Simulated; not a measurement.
# Fe2Li2As2, PBE: a self-consistent calculation at fixed positions

Program: an electronic-structure code (development build), plane waves with its own PAW datasets. The cell is a known structure type with other elements put in, then strained and with its atoms displaced. It was generated, and needn't be a real material.

## Input

Lengths are in Å, energies in eV and positions fractional. Keys for the starting density, mixing and convergence are left out.

```yaml
crystal:
  lattice:
    - [3.82788, 0.031775, 0.028745]
    - [0.031775, 3.782659, -0.050713]
    - [0.046906, -0.082753, 6.382638]
  atoms:
    - { symbol: Fe, position: [0.972608, 0.009882, 0.999967] }
    - { symbol: Fe, position: [0.492218, 0.50159, 0.988] }
    - { symbol: Li, position: [0.494271, 0.994387, 0.754004] }
    - { symbol: Li, position: [0.996629, 0.500811, 0.218538] }
    - { symbol: As, position: [0.513321, 0.997459, 0.235871] }
    - { symbol: As, position: [0.027149, 0.489679, 0.761989] }
kpoints:
  mp_grid: { grid: [5, 5, 3], shift: [0.5, 0.5, 0.5] }
magnetization:
  spin_polarized: false
scf:
  occupations: { method: fermi_dirac }
  lower_state_search: "off"
hamiltonian:
  pseudopotentials: { kind: paw }
  xc: pbe
basis:
  ecutwfc: 420
```

## Result

- Free energy: -19084.0153 eV per cell, -3180.6692 eV per atom (its zero depends on the PAW datasets)
- Energy extrapolated to zero smearing: -19083.9450 eV per cell
- Valence electrons: 68
- k-points at the start of the run: 38
- Spin: not polarised

Electrons near each atom are the smooth valence density's integral over a sphere (radii in Å: Fe 1.40, Li 1.40, As 1.40). The spheres may overlap, only waves up to 11 Å⁻¹ are summed, and the values aren't ionic charges.

| Atom | Electrons |
|---|---|
| Fe 1 | 16.09 |
| Fe 2 | 16.08 |
| Li 3 | 3.15 |
| Li 4 | 3.26 |
| As 5 | 14.24 |
| As 6 | 14.30 |

Long-wave Fourier components of the smooth valence density, as its integral over the cell times exp(-iG·r), in electrons:

| h k l | d, Å | Re | Im |
|---|---|---|---|
| 0 0 1 | 6.380 | 32.3 | 1.18 |
| 1 0 0 | 3.827 | -0.29 | 0.55 |
| 0 1 0 | 3.781 | -0.01 | -1.16 |
| 1 0 1 | 3.304 | 2.91 | 17.7 |
| 0 1 -1 | 3.292 | -0.97 | 17.6 |
| 1 0 -1 | 3.260 | -2.77 | -14.7 |
| 0 1 1 | 3.216 | 0.59 | -18.6 |
| 0 0 2 | 3.190 | -0.72 | 0.86 |
| 1 1 0 | 2.713 | -0.67 | 3.09 |
| 1 -1 0 | 2.667 | -0.67 | 6.17 |
| 1 1 -1 | 2.504 | 18.7 | 0.90 |
| 1 1 1 | 2.489 | 18.0 | 2.38 |
| 1 -1 1 | 2.487 | 16.8 | 4.12 |
| 0 1 -2 | 2.471 | -0.12 | 3.31 |

This state isn't known to be the ground state.
